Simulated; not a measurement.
# Ba2CoO6W, r2SCAN: a self-consistent calculation at fixed positions

Program: an electronic-structure code (development build), plane waves with its own PAW datasets. The cell matches entry 1534374 of the Crystallography Open Database, at 0.989 times its volume per atom.

## Input

Lengths are in Å, energies in eV and positions fractional. Keys for the starting density, mixing and convergence are left out.

```yaml
crystal:
  lattice:
    - [0.0, 4.036484, 4.036484]
    - [4.036484, 0.0, 4.036484]
    - [4.036484, 4.036484, 0.0]
  atoms:
    - { symbol: Ba, position: [0.25, 0.25, 0.25] }
    - { symbol: Ba, position: [0.75, 0.75, 0.75] }
    - { symbol: Co, position: [0.0, 0.0, 0.0] }
    - { symbol: O, position: [0.738, 0.262, 0.262] }
    - { symbol: O, position: [0.262, 0.738, 0.262] }
    - { symbol: O, position: [0.262, 0.738, 0.738] }
    - { symbol: O, position: [0.738, 0.262, 0.738] }
    - { symbol: O, position: [0.262, 0.262, 0.738] }
    - { symbol: O, position: [0.738, 0.738, 0.262] }
    - { symbol: W, position: [0.5, 0.5, 0.5] }
kpoints:
  mp_grid: { grid: [4, 4, 4], shift: [0.0, 0.0, 0.0] }
magnetization:
  spin_polarized: false
scf:
  occupations: { method: fermi_dirac }
  lower_state_search: "off"
hamiltonian:
  pseudopotentials: { kind: paw }
  xc: r2scan
basis:
  ecutwfc: 500
```

## Result

- Free energy: -30878.4035 eV per cell, -3087.8404 eV per atom (its zero depends on the PAW datasets)
- Energy extrapolated to zero smearing: -30878.3317 eV per cell
- Valence electrons: 87
- k-points at the start of the run: 8
- Spin: not polarised

Electrons near each atom are the smooth valence density's integral over a sphere (radii in Å: Ba 1.40, Co 1.39, O 0.95, W 1.40). The spheres may overlap, only waves up to 11 Å⁻¹ are summed, and the values aren't ionic charges.

| Atom | Electrons |
|---|---|
| Ba 1 | 7.37 |
| Ba 2 | 7.37 |
| Co 3 | 16.45 |
| O 4 | 5.77 |
| O 5 | 5.77 |
| O 6 | 5.77 |
| O 7 | 5.77 |
| O 8 | 5.77 |
| O 9 | 5.77 |
| W 10 | 13.49 |

Long-wave Fourier components of the smooth valence density, as its integral over the cell times exp(-iG·r), in electrons:

| h k l | d, Å | Re | Im |
|---|---|---|---|
| 0 0 1 | 4.661 | 2.08 | 0.00 |
| 0 1 0 | 4.661 | 2.08 | 0.00 |
| 1 0 0 | 4.661 | 2.08 | 0.00 |
| 1 1 1 | 4.661 | 2.08 | 0.00 |
| 0 1 1 | 4.037 | 23.2 | 0.00 |
| 1 0 1 | 4.037 | 23.2 | 0.00 |
| 1 1 0 | 4.037 | 23.2 | 0.00 |
| 0 1 -1 | 2.854 | 16.5 | 0.00 |
| 1 0 -1 | 2.854 | 16.5 | 0.00 |
| 1 1 2 | 2.854 | 16.5 | 0.00 |
| 1 -1 0 | 2.854 | 16.5 | 0.00 |
| 1 2 1 | 2.854 | 16.5 | 0.00 |
| 2 1 1 | 2.854 | 16.5 | 0.00 |
| 1 1 -1 | 2.434 | 6.24 | 0.00 |

This state isn't known to be the ground state.
